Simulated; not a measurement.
# EuGeS4Gd2, PBE: a self-consistent calculation at fixed positions

Program: an electronic-structure code (development build), plane waves with its own PAW datasets. The cell is a known structure type with other elements put in, then strained and with its atoms displaced. It was generated, and needn't be a real material.

## Input

Lengths are in Å, energies in eV and positions fractional. Keys for the starting density, mixing and convergence are left out.

```yaml
crystal:
  lattice:
    - [-3.418443, 3.402985, 3.992514]
    - [3.448662, -3.385794, 4.003592]
    - [3.402878, 3.370229, -3.977894]
  atoms:
    - { symbol: Eu, position: [0.007329, 0.035448, 0.020633] }
    - { symbol: Ge, position: [0.49366, 0.48256, 0.990902] }
    - { symbol: S, position: [0.457236, 0.445703, 0.610408] }
    - { symbol: S, position: [0.50677, 0.137831, 0.947111] }
    - { symbol: S, position: [0.918349, 0.911591, 0.46287] }
    - { symbol: S, position: [0.17813, 0.563564, 0.057276] }
    - { symbol: Gd, position: [0.757676, 0.26256, 0.508905] }
    - { symbol: Gd, position: [0.235585, 0.728961, 0.498134] }
kpoints:
  mp_grid: { grid: [4, 4, 4], shift: [0.0, 0.0, 0.0] }
magnetization:
  spin_polarized: true
scf:
  occupations: { method: tetrahedron }
hamiltonian:
  pseudopotentials: { kind: paw }
  xc: pbe
total_charge: 1
basis:
  ecutwfc: 420
```

## Result

- Free energy: -35352.4941 eV per cell, -4419.0618 eV per atom (its zero depends on the PAW datasets)
- Valence electrons: 90
- k-points at the start of the run: 36
- Spin: collinear
- Total spin moment of the cell: about 22.0 μB

Electrons near each atom are the smooth valence density's integral over a sphere (radii in Å: Eu 1.40, Ge 1.40, S 1.32, Gd 1.40). The spheres may overlap, only waves up to 11 Å⁻¹ are summed, and the values aren't ionic charges. The spin moments are the program's own, from other spheres that don't overlap.

| Atom | Electrons | Spin moment, μB |
|---|---|---|
| Eu 1 | 14.72 | 6.85 |
| Ge 2 | 13.29 | 0.00 |
| S 3 | 5.56 | -0.02 |
| S 4 | 5.61 | -0.02 |
| S 5 | 5.44 | -0.04 |
| S 6 | 5.53 | -0.03 |
| Gd 7 | 15.76 | 6.94 |
| Gd 8 | 16.08 | 6.84 |

Long-wave Fourier components of the smooth valence density, as its integral over the cell times exp(-iG·r), in electrons:

| h k l | d, Å | Re | Im |
|---|---|---|---|
| 0 1 0 | 5.222 | -3.47 | -5.16 |
| 1 0 -1 | 5.183 | -2.33 | 2.39 |
| 1 0 0 | 5.179 | 0.59 | -4.01 |
| 0 1 -1 | 5.157 | -1.44 | -3.48 |
| 1 -1 0 | 4.828 | -0.83 | 0.84 |
| 0 0 1 | 4.806 | -2.75 | 1.23 |
| 1 1 -1 | 3.998 | -8.95 | -1.93 |
| 1 -1 -1 | 3.426 | 31.8 | 0.97 |
| 1 -1 1 | 3.387 | 35.6 | 1.21 |
| 1 1 0 | 3.086 | 42.2 | 8.80 |
| 0 2 -1 | 3.083 | 39.0 | -8.64 |
| 2 0 -1 | 3.076 | 39.7 | -6.54 |
| 1 1 -2 | 3.061 | 39.9 | 11.1 |
| 1 -2 0 | 2.865 | 4.71 | 1.56 |

This state isn't known to be the ground state.
